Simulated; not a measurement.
# O6Sr2RuMo, PBE: a self-consistent calculation at fixed positions

Program: an electronic-structure code (development build), plane waves with its own PAW datasets. The cell is a crystal's, with a point defect. It was generated, and needn't be a real material.

## Input

Lengths are in Å, energies in eV and positions fractional. Keys for the starting density, mixing and convergence are left out.

```yaml
crystal:
  lattice:
    - [-0.037648, 4.017917, 4.031005]
    - [3.935862, 0.015587, 3.97777]
    - [3.940432, 3.969252, 0.011017]
  atoms:
    - { symbol: O, position: [0.750029, 0.2526, 0.242014] }
    - { symbol: O, position: [0.253798, 0.767075, 0.243257] }
    - { symbol: O, position: [0.247989, 0.758454, 0.752175] }
    - { symbol: O, position: [0.768069, 0.223005, 0.737989] }
    - { symbol: O, position: [0.23303, 0.253518, 0.750628] }
    - { symbol: O, position: [0.752483, 0.74488, 0.248588] }
    - { symbol: Sr, position: [0.509916, 0.495057, 0.500527] }
    - { symbol: Ru, position: [0.242357, 0.253283, 0.273265] }
    - { symbol: Sr, position: [0.73628, 0.7676, 0.734331] }
    - { symbol: Mo, position: [0.985575, 0.986705, 0.016823] }
kpoints:
  mp_grid: { grid: [4, 4, 4], shift: [0.0, 0.5, 0.0] }
magnetization:
  spin_polarized: false
scf:
  occupations: { method: gaussian, width: 0.2745 }
  lower_state_search: "off"
hamiltonian:
  pseudopotentials: { kind: paw }
  xc: pbe
basis:
  ecutwfc: 420
```

## Result

- Free energy: -21322.1205 eV per cell, -2132.2120 eV per atom (its zero depends on the PAW datasets)
- Energy extrapolated to zero smearing: -21321.9777 eV per cell
- Valence electrons: 86
- k-points at the start of the run: 32
- Spin: not polarised

Electrons near each atom are the smooth valence density's integral over a sphere (radii in Å: O 0.95, Sr 1.40, Ru 1.40, Mo 1.40). The spheres may overlap, only waves up to 11 Å⁻¹ are summed, and the values aren't ionic charges.

| Atom | Electrons |
|---|---|
| O 1 | 5.73 |
| O 2 | 5.68 |
| O 3 | 5.70 |
| O 4 | 5.72 |
| O 5 | 5.65 |
| O 6 | 5.76 |
| Sr 7 | 9.59 |
| Ru 8 | 14.36 |
| Sr 9 | 8.02 |
| Mo 10 | 13.41 |

Long-wave Fourier components of the smooth valence density, as its integral over the cell times exp(-iG·r), in electrons:

| h k l | d, Å | Re | Im |
|---|---|---|---|
| 1 0 0 | 4.650 | 4.46 | -4.47 |
| 1 1 1 | 4.591 | 4.80 | 6.60 |
| 0 0 1 | 4.575 | 0.91 | -6.68 |
| 0 1 0 | 4.568 | 5.08 | -5.17 |
| 1 1 0 | 3.998 | 8.18 | 0.08 |
| 1 0 1 | 3.985 | 8.47 | 0.32 |
| 0 1 1 | 3.957 | 8.33 | 3.15 |
| 2 1 1 | 2.845 | 16.3 | 0.25 |
| 1 0 -1 | 2.827 | 15.9 | 1.47 |
| 1 -1 0 | 2.820 | 16.2 | 1.96 |
| 0 1 -1 | 2.800 | 15.8 | 1.50 |
| 1 2 1 | 2.798 | 15.6 | -0.03 |
| 1 1 2 | 2.796 | 15.8 | -2.36 |
| 2 1 0 | 2.428 | 0.59 | 6.16 |

This state isn't known to be the ground state.
